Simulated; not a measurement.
# Pb2Br2F2, r2SCAN: a self-consistent calculation at fixed positions

Program: an electronic-structure code (development build), plane waves with its own PAW datasets. The cell is a known structure type with other elements put in, then strained and with its atoms displaced. It was generated, and needn't be a real material.

## Input

Lengths are in Å, energies in eV and positions fractional. Keys for the starting density, mixing and convergence are left out.

```yaml
crystal:
  lattice:
    - [3.945073, -0.014382, 0.004063]
    - [-0.014382, 3.89214, -0.016046]
    - [0.008437, -0.033323, 8.096122]
  atoms:
    - { symbol: Pb, position: [0.28348, 0.174262, 0.169229] }
    - { symbol: Pb, position: [0.768647, 0.774876, 0.836963] }
    - { symbol: Br, position: [0.189641, 0.181526, 0.671898] }
    - { symbol: Br, position: [0.707497, 0.652805, 0.349234] }
    - { symbol: F, position: [0.745329, 0.308493, 0.953226] }
    - { symbol: F, position: [0.203329, 0.73234, 0.014901] }
kpoints:
  mp_grid: { grid: [5, 5, 3], shift: [0.0, 0.0, 0.0] }
magnetization:
  spin_polarized: false
scf:
  occupations: { method: fermi_dirac }
  lower_state_search: "off"
hamiltonian:
  pseudopotentials: { kind: paw }
  xc: r2scan
basis:
  ecutwfc: 500
```

## Result

- Free energy: -31049.8623 eV per cell, -5174.9770 eV per atom (its zero depends on the PAW datasets)
- Energy extrapolated to zero smearing: -31049.8623 eV per cell
- Valence electrons: 56
- k-points at the start of the run: 38
- Spin: not polarised

Electrons near each atom are the smooth valence density's integral over a sphere (radii in Å: Pb 1.40, Br 1.40, F 0.96). The spheres may overlap, only waves up to 11 Å⁻¹ are summed, and the values aren't ionic charges.

| Atom | Electrons |
|---|---|
| Pb 1 | 11.89 |
| Pb 2 | 12.11 |
| Br 3 | 6.20 |
| Br 4 | 6.11 |
| F 5 | 6.82 |
| F 6 | 6.80 |

Long-wave Fourier components of the smooth valence density, as its integral over the cell times exp(-iG·r), in electrons:

| h k l | d, Å | Re | Im |
|---|---|---|---|
| 0 0 1 | 8.096 | 19.2 | 1.61 |
| 0 0 2 | 4.048 | -2.15 | 3.15 |
| 1 0 0 | 3.945 | 1.15 | 0.57 |
| 0 1 0 | 3.892 | 2.13 | 0.92 |
| 1 0 1 | 3.549 | -9.85 | 4.16 |
| 1 0 -1 | 3.543 | 12.0 | -4.27 |
| 0 1 -1 | 3.519 | 6.70 | 0.75 |
| 0 1 1 | 3.497 | -5.92 | 1.43 |
| 1 0 2 | 2.828 | -18.8 | 0.42 |
| 1 0 -2 | 2.822 | 21.7 | 0.26 |
| 0 1 -2 | 2.817 | 7.08 | 6.68 |
| 0 1 2 | 2.794 | -15.9 | -3.12 |
| 1 -1 0 | 2.781 | 7.00 | -7.96 |
| 1 1 0 | 2.760 | -6.60 | -3.32 |

This state isn't known to be the ground state.
